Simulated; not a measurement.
# Pd2Cl4Br, PBEsol: a self-consistent calculation at fixed positions

Program: an electronic-structure code (development build), plane waves with its own PAW datasets. The cell is a crystal's, with a point defect. It was generated, and needn't be a real material.

## Input

Lengths are in Å, energies in eV and positions fractional. Keys for the starting density, mixing and convergence are left out.

```yaml
crystal:
  lattice:
    - [4.040685, 0.0051, -0.008129]
    - [0.004471, 3.55784, 0.003587]
    - [-0.023469, 0.011812, 11.717344]
  atoms:
    - { symbol: Pd, position: [0.952091, 0.517672, 0.997622] }
    - { symbol: Pd, position: [0.475836, 0.972987, 0.495861] }
    - { symbol: Cl, position: [0.127157, 0.999777, 0.125796] }
    - { symbol: Cl, position: [0.341959, 0.475267, 0.640481] }
    - { symbol: Cl, position: [0.662772, 0.49951, 0.369672] }
    - { symbol: Cl, position: [0.79069, 0.925778, 0.886053] }
    - { symbol: Br, position: [0.934873, 0.040244, 0.664715] }
kpoints:
  mp_grid: { grid: [5, 5, 2], shift: [0.0, 0.5, 0.5] }
magnetization:
  spin_polarized: false
scf:
  occupations: { method: fermi_dirac, width: 0.0797 }
  lower_state_search: "off"
hamiltonian:
  pseudopotentials: { kind: paw }
  xc: pbesol
basis:
  ecutwfc: 420
```

## Result

- Free energy: -20792.0588 eV per cell, -2970.2941 eV per atom (its zero depends on the PAW datasets)
- Energy extrapolated to zero smearing: -20792.0141 eV per cell
- Valence electrons: 71
- k-points at the start of the run: 25
- Spin: not polarised

Electrons near each atom are the smooth valence density's integral over a sphere (radii in Å: Pd 1.40, Cl 1.28, Br 1.40). The spheres may overlap, only waves up to 11 Å⁻¹ are summed, and the values aren't ionic charges.

| Atom | Electrons |
|---|---|
| Pd 1 | 17.43 |
| Pd 2 | 17.15 |
| Cl 3 | 6.14 |
| Cl 4 | 6.26 |
| Cl 5 | 6.15 |
| Cl 6 | 6.41 |
| Br 7 | 6.14 |

Long-wave Fourier components of the smooth valence density, as its integral over the cell times exp(-iG·r), in electrons:

| h k l | d, Å | Re | Im |
|---|---|---|---|
| 0 0 1 | 11.717 | -2.41 | 5.29 |
| 0 0 2 | 5.859 | 28.2 | -3.39 |
| 1 0 0 | 4.041 | 2.79 | 5.02 |
| 0 0 3 | 3.906 | 5.80 | -0.38 |
| 1 0 -1 | 3.825 | 31.5 | 3.90 |
| 1 0 1 | 3.815 | 29.6 | 7.96 |
| 0 1 0 | 3.558 | 3.06 | 4.06 |
| 0 1 1 | 3.406 | -15.8 | 3.26 |
| 0 1 -1 | 3.402 | -15.9 | -0.24 |
| 1 0 -2 | 3.333 | 10.6 | 6.74 |
| 1 0 2 | 3.320 | -13.0 | -2.44 |
| 0 1 2 | 3.044 | -2.99 | 1.15 |
| 0 1 -2 | 3.038 | 2.74 | 6.76 |
| 0 0 4 | 2.929 | 8.37 | 5.84 |

This state isn't known to be the ground state.
